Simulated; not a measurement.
# Fe4Na4O8, PBE +U: a self-consistent calculation at fixed positions

Program: an electronic-structure code (development build), plane waves with its own PAW datasets. The cell matches entry 1009034 of the Crystallography Open Database, at 1.013 times its volume per atom.

## Input

Lengths are in Å, energies in eV and positions fractional. Keys for the starting density, mixing and convergence are left out.

```yaml
crystal:
  lattice:
    - [5.69601923, 0.0, 0.0]
    - [0.0, 7.16621883, 0.0]
    - [0.0, 0.0, 5.39976999]
  atoms:
    - { symbol: Fe, position: [0.075, 0.128, 0.0] }
    - { symbol: Fe, position: [0.925, 0.872, 0.5] }
    - { symbol: Fe, position: [0.425, 0.628, 0.5] }
    - { symbol: Fe, position: [0.575, 0.372, 0.0] }
    - { symbol: Na, position: [0.4, 0.135, 0.5] }
    - { symbol: Na, position: [0.6, 0.865, 0.0] }
    - { symbol: Na, position: [0.1, 0.635, 0.0] }
    - { symbol: Na, position: [0.9, 0.365, 0.5] }
    - { symbol: O, position: [0.05, 0.1, 0.33] }
    - { symbol: O, position: [0.95, 0.9, 0.83] }
    - { symbol: O, position: [0.45, 0.6, 0.83] }
    - { symbol: O, position: [0.55, 0.4, 0.33] }
    - { symbol: O, position: [0.38, 0.125, 0.9] }
    - { symbol: O, position: [0.62, 0.875, 0.4] }
    - { symbol: O, position: [0.12, 0.625, 0.4] }
    - { symbol: O, position: [0.88, 0.375, 0.9] }
kpoints:
  mp_grid: { grid: [3, 3, 4], shift: [0.0, 0.5, 0.5] }
magnetization:
  spin_polarized: true
scf:
  occupations: { method: fermi_dirac }
hamiltonian:
  pseudopotentials: { kind: paw }
  xc: pbe
  hubbard:
    projectors: all-electron-ortho-atomic
    sites: [{ species: Fe, l: d, u: 3.91, j: 0.94 }]
basis:
  ecutwfc: 420
```

## Result

- Free energy: -28403.9903 eV per cell, -1775.2494 eV per atom (its zero depends on the PAW datasets)
- Energy extrapolated to zero smearing: -28403.9903 eV per cell
- Valence electrons: 148
- k-points at the start of the run: 18 (the crystal's symmetry wasn't imposed)
- Spin: collinear
- Total spin moment of the cell: about 0.0 μB

Electrons near each atom are the smooth valence density's integral over a sphere (radii in Å: Fe 1.40, Na 1.40, O 0.95). The spheres may overlap, only waves up to 11 Å⁻¹ are summed, and the values aren't ionic charges. The spin moments are the program's own, from other spheres that don't overlap.

| Atom | Electrons | Spin moment, μB |
|---|---|---|
| Fe 1 | 16.03 | -3.46 |
| Fe 2 | 16.03 | 3.46 |
| Fe 3 | 16.03 | -3.46 |
| Fe 4 | 16.03 | 3.46 |
| Na 5 | 8.56 | 0.00 |
| Na 6 | 8.56 | 0.00 |
| Na 7 | 8.56 | 0.00 |
| Na 8 | 8.56 | 0.00 |
| O 9 | 5.71 | -0.07 |
| O 10 | 5.71 | 0.07 |
| O 11 | 5.71 | -0.07 |
| O 12 | 5.71 | 0.07 |
| O 13 | 5.66 | -0.10 |
| O 14 | 5.66 | 0.10 |
| O 15 | 5.66 | -0.10 |
| O 16 | 5.66 | 0.10 |

Long-wave Fourier components of the smooth valence density, as its integral over the cell times exp(-iG·r), in electrons:

| h k l | d, Å | Re | Im |
|---|---|---|---|
| 1 1 0 | 4.459 | 21.8 | 0.00 |
| 1 -1 0 | 4.459 | 21.8 | 0.00 |
| 0 1 1 | 4.313 | -2.18 | -21.2 |
| 0 1 -1 | 4.313 | 2.18 | -21.2 |
| 0 2 0 | 3.583 | 0.87 | 0.00 |
| 1 1 1 | 3.438 | 1.28 | -9.45 |
| 1 1 -1 | 3.438 | -1.28 | -9.45 |
| 1 -1 1 | 3.438 | 1.28 | -9.45 |
| 1 -1 -1 | 3.438 | -1.28 | -9.45 |
| 1 2 0 | 3.033 | -54.1 | 0.00 |
| 1 -2 0 | 3.033 | 54.1 | 0.00 |
| 2 0 0 | 2.848 | 48.9 | 0.00 |
| 0 0 2 | 2.700 | 63.6 | 30.3 |
| 2 1 0 | 2.647 | -0.08 | 0.00 |

This state isn't known to be the ground state.
